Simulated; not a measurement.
# Cd3ZnPr2, PBE: a self-consistent calculation at fixed positions

Program: an electronic-structure code (development build), plane waves with its own PAW datasets. The cell is a crystal's, with a point defect. It was generated, and needn't be a real material.

## Input

Lengths are in Å, energies in eV and positions fractional. Keys for the starting density, mixing and convergence are left out.

```yaml
crystal:
  lattice:
    - [4.922606, 0.00013, -0.000412]
    - [-2.46119, 4.262072, 0.000658]
    - [-0.000563, 0.000712, 6.727166]
  atoms:
    - { symbol: Cd, position: [0.326291, 0.683442, 0.216163] }
    - { symbol: Zn, position: [0.362518, 0.676183, 0.692893] }
    - { symbol: Cd, position: [0.665114, 0.355429, 0.314587] }
    - { symbol: Cd, position: [0.690183, 0.376937, 0.793645] }
    - { symbol: Pr, position: [0.01109, 0.993447, 0.006803] }
    - { symbol: Pr, position: [0.021462, 0.018861, 0.497747] }
kpoints:
  mp_grid: { grid: [4, 4, 3], shift: [0.0, 0.0, 0.0] }
magnetization:
  spin_polarized: false
scf:
  occupations: { method: fermi_dirac }
  lower_state_search: "off"
hamiltonian:
  pseudopotentials: { kind: paw }
  xc: pbe
basis:
  ecutwfc: 420
```

## Result

- Free energy: -41951.6398 eV per cell, -6991.9400 eV per atom (its zero depends on the PAW datasets)
- Energy extrapolated to zero smearing: -41951.1905 eV per cell
- Valence electrons: 98
- k-points at the start of the run: 26
- Spin: not polarised

Electrons near each atom are the smooth valence density's integral over a sphere (radii in Å: Cd 1.40, Zn 1.40, Pr 1.40). The spheres may overlap, only waves up to 11 Å⁻¹ are summed, and the values aren't ionic charges.

| Atom | Electrons |
|---|---|
| Cd 1 | 18.87 |
| Zn 2 | 11.17 |
| Cd 3 | 18.88 |
| Cd 4 | 18.83 |
| Pr 5 | 10.49 |
| Pr 6 | 10.52 |

Long-wave Fourier components of the smooth valence density, as its integral over the cell times exp(-iG·r), in electrons:

| h k l | d, Å | Re | Im |
|---|---|---|---|
| 0 0 1 | 6.727 | -2.30 | -7.34 |
| 1 0 0 | 4.263 | -11.7 | 5.42 |
| 1 -1 0 | 4.263 | -9.73 | -9.30 |
| 0 1 0 | 4.262 | -16.1 | -1.03 |
| 1 -1 -1 | 3.601 | -4.10 | -4.23 |
| 1 0 -1 | 3.601 | 10.3 | -3.63 |
| 1 0 1 | 3.601 | -5.84 | 1.23 |
| 0 1 1 | 3.601 | 5.79 | 2.74 |
| 1 -1 1 | 3.600 | 3.75 | 5.40 |
| 0 1 -1 | 3.600 | -3.94 | 3.13 |
| 0 0 2 | 3.364 | -29.3 | 5.81 |
| 1 -1 -2 | 2.641 | 2.59 | 3.58 |
| 0 1 2 | 2.641 | 49.4 | -7.81 |
| 1 0 -2 | 2.641 | 47.9 | -2.07 |

This state isn't known to be the ground state.
